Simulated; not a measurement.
# Y4Na4O8, PBE: a self-consistent calculation at fixed positions

Program: an electronic-structure code (development build), plane waves with its own PAW datasets. The cell is strained, with displaced atoms. It was generated, and needn't be a real material.

## Input

Lengths are in Å, energies in eV and positions fractional. Keys for the starting density, mixing and convergence are left out.

```yaml
crystal:
  lattice:
    - [-0.079007, 6.779273, 3.428171]
    - [5.084457, -0.006163, 3.430006]
    - [5.235936, 0.001209, -3.441154]
  atoms:
    - { symbol: "Y", position: [0.61855, 0.695293, 0.038772] }
    - { symbol: "Y", position: [0.379535, 0.284613, 0.948393] }
    - { symbol: Na, position: [0.135707, 0.419312, 0.319523] }
    - { symbol: Na, position: [0.858285, 0.576948, 0.696166] }
    - { symbol: "Y", position: [0.122383, 0.935117, 0.811316] }
    - { symbol: "Y", position: [0.902708, 0.033282, 0.203793] }
    - { symbol: O, position: [0.616523, 0.951414, 0.261379] }
    - { symbol: O, position: [0.622699, 0.452806, 0.862577] }
    - { symbol: O, position: [0.368106, 0.068062, 0.72597] }
    - { symbol: O, position: [0.373423, 0.561751, 0.137234] }
    - { symbol: Na, position: [0.633765, 0.164481, 0.589042] }
    - { symbol: Na, position: [0.373985, 0.822217, 0.437438] }
    - { symbol: O, position: [0.129929, 0.18211, 0.023819] }
    - { symbol: O, position: [0.151725, 0.678114, 0.58624] }
    - { symbol: O, position: [0.876542, 0.835859, 0.961056] }
    - { symbol: O, position: [0.884652, 0.299736, 0.404101] }
kpoints:
  mp_grid: { grid: [3, 4, 4], shift: [0.0, 0.5, 0.5] }
magnetization:
  spin_polarized: false
scf:
  occupations: { method: fermi_dirac }
  lower_state_search: "off"
hamiltonian:
  pseudopotentials: { kind: paw }
  xc: pbe
basis:
  ecutwfc: 420
```

## Result

- Free energy: -25903.4310 eV per cell, -1618.9644 eV per atom (its zero depends on the PAW datasets)
- Energy extrapolated to zero smearing: -25903.4310 eV per cell
- Valence electrons: 128
- k-points at the start of the run: 24
- Spin: not polarised

Electrons near each atom are the smooth valence density's integral over a sphere (radii in Å: Y 1.40, Na 1.40, O 0.95). The spheres may overlap, only waves up to 11 Å⁻¹ are summed, and the values aren't ionic charges.

| Atom | Electrons |
|---|---|
| Y 1 | 8.99 |
| Y 2 | 9.08 |
| Na 3 | 8.38 |
| Na 4 | 8.32 |
| Y 5 | 8.91 |
| Y 6 | 8.86 |
| O 7 | 5.66 |
| O 8 | 5.65 |
| O 9 | 5.68 |
| O 10 | 5.63 |
| Na 11 | 8.33 |
| Na 12 | 8.36 |
| O 13 | 5.65 |
| O 14 | 5.61 |
| O 15 | 5.65 |
| O 16 | 5.60 |

Long-wave Fourier components of the smooth valence density, as the integral over the cell of the density times exp(-iG·r), in electrons:

| h k l | d, Å | Re | Im |
|---|---|---|---|
| 1 0 0 | 6.783 | -0.65 | -2.30 |
| 0 0 1 | 5.321 | 8.92 | 2.01 |
| 1 0 -1 | 5.316 | -5.86 | 2.94 |
| 0 1 0 | 5.227 | 5.35 | 0.61 |
| 1 1 0 | 5.218 | -0.53 | -0.75 |
| 0 1 1 | 5.159 | -1.58 | -0.02 |
| 1 -1 -1 | 4.108 | 1.93 | -2.76 |
| 1 1 1 | 4.104 | 0.09 | -0.66 |
| 1 0 1 | 3.564 | -3.82 | -0.79 |
| 2 0 -1 | 3.559 | 1.49 | 3.49 |
| 1 -1 0 | 3.537 | 1.15 | 1.01 |
| 2 1 0 | 3.529 | 1.02 | -0.07 |
| 1 1 -1 | 3.436 | -0.84 | 0.24 |
| 2 0 0 | 3.392 | -1.29 | -0.13 |

This state isn't known to be the ground state.
